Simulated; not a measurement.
# Ru2O4, a composed functional: a self-consistent calculation at fixed positions

Program: an electronic-structure code (development build), plane waves with its own PAW datasets. The cell is strained, with displaced atoms. It was generated, and needn't be a real material.

## Input

Lengths are in Å, energies in eV and positions fractional. Keys for the starting density, mixing and convergence are left out.

```yaml
crystal:
  lattice:
    - [4.634773, -0.152073, -0.066453]
    - [-0.152073, 4.460096, 0.070331]
    - [-0.045884, 0.048561, 3.088917]
  atoms:
    - { symbol: Ru, position: [0.002234, 0.996281, 0.005803], spin: 2.0 }
    - { symbol: Ru, position: [0.497356, 0.498543, 0.496155], spin: 2.0 }
    - { symbol: O, position: [0.311591, 0.306253, 0.996798] }
    - { symbol: O, position: [0.189553, 0.802813, 0.506693] }
    - { symbol: O, position: [0.700081, 0.694802, 0.986423] }
    - { symbol: O, position: [0.801244, 0.190619, 0.4942] }
kpoints:
  mp_grid: { grid: [4, 4, 6], shift: [0, 0, 0] }
magnetization:
  spin_polarized: true
scf:
  occupations: { method: fermi_dirac, width: 0.0451 }
hamiltonian:
  pseudopotentials: { kind: paw }
  xc: { preset: r2scan0, exx: 0.054 }
basis:
  ecutwfc: 500
```

## Result

- Free energy: -14051.0145 eV per cell, -2341.8357 eV per atom (its zero depends on the PAW datasets)
- Energy extrapolated to zero smearing: -14051.0117 eV per cell
- Valence electrons: 56
- k-points at the start of the run: 52
- Spin: collinear
- Total spin moment of the cell: about 0.1 μB

Electrons near each atom are the smooth valence density's integral over a sphere (radii in Å: Ru 1.40, O 0.95). The spheres may overlap, only waves up to 11 Å⁻¹ are summed, and the values aren't ionic charges. The spin moments are the program's own, from other spheres that don't overlap.

| Atom | Electrons | Spin moment, μB |
|---|---|---|
| Ru 1 | 15.78 | -0.90 |
| Ru 2 | 15.66 | 0.98 |
| O 3 | 5.84 | 0.04 |
| O 4 | 5.74 | -0.03 |
| O 5 | 5.83 | 0.01 |
| O 6 | 5.72 | -0.01 |

Long-wave Fourier components of the smooth valence density, as the integral over the cell of the density times exp(-iG·r), in electrons:

| h k l | d, Å | Re | Im |
|---|---|---|---|
| 1 0 0 | 4.625 | 0.03 | -0.13 |
| 0 1 0 | 4.451 | 0.03 | 0.26 |
| 1 -1 0 | 3.319 | 22.6 | -0.68 |
| 1 1 0 | 3.106 | 21.5 | 1.07 |
| 0 0 1 | 3.087 | -0.05 | -0.08 |
| 1 0 -1 | 2.601 | 10.9 | 0.25 |
| 0 1 1 | 2.573 | 10.2 | -0.04 |
| 1 0 1 | 2.535 | 10.6 | -0.19 |
| 0 1 -1 | 2.502 | 10.9 | 0.43 |
| 2 0 0 | 2.313 | 3.44 | 0.12 |
| 1 -1 -1 | 2.309 | 12.3 | -0.45 |
| 0 2 0 | 2.226 | 3.16 | 0.27 |
| 1 -1 1 | 2.214 | 12.1 | -0.55 |
| 1 1 1 | 2.192 | -11.7 | -0.89 |

This state isn't known to be the ground state.
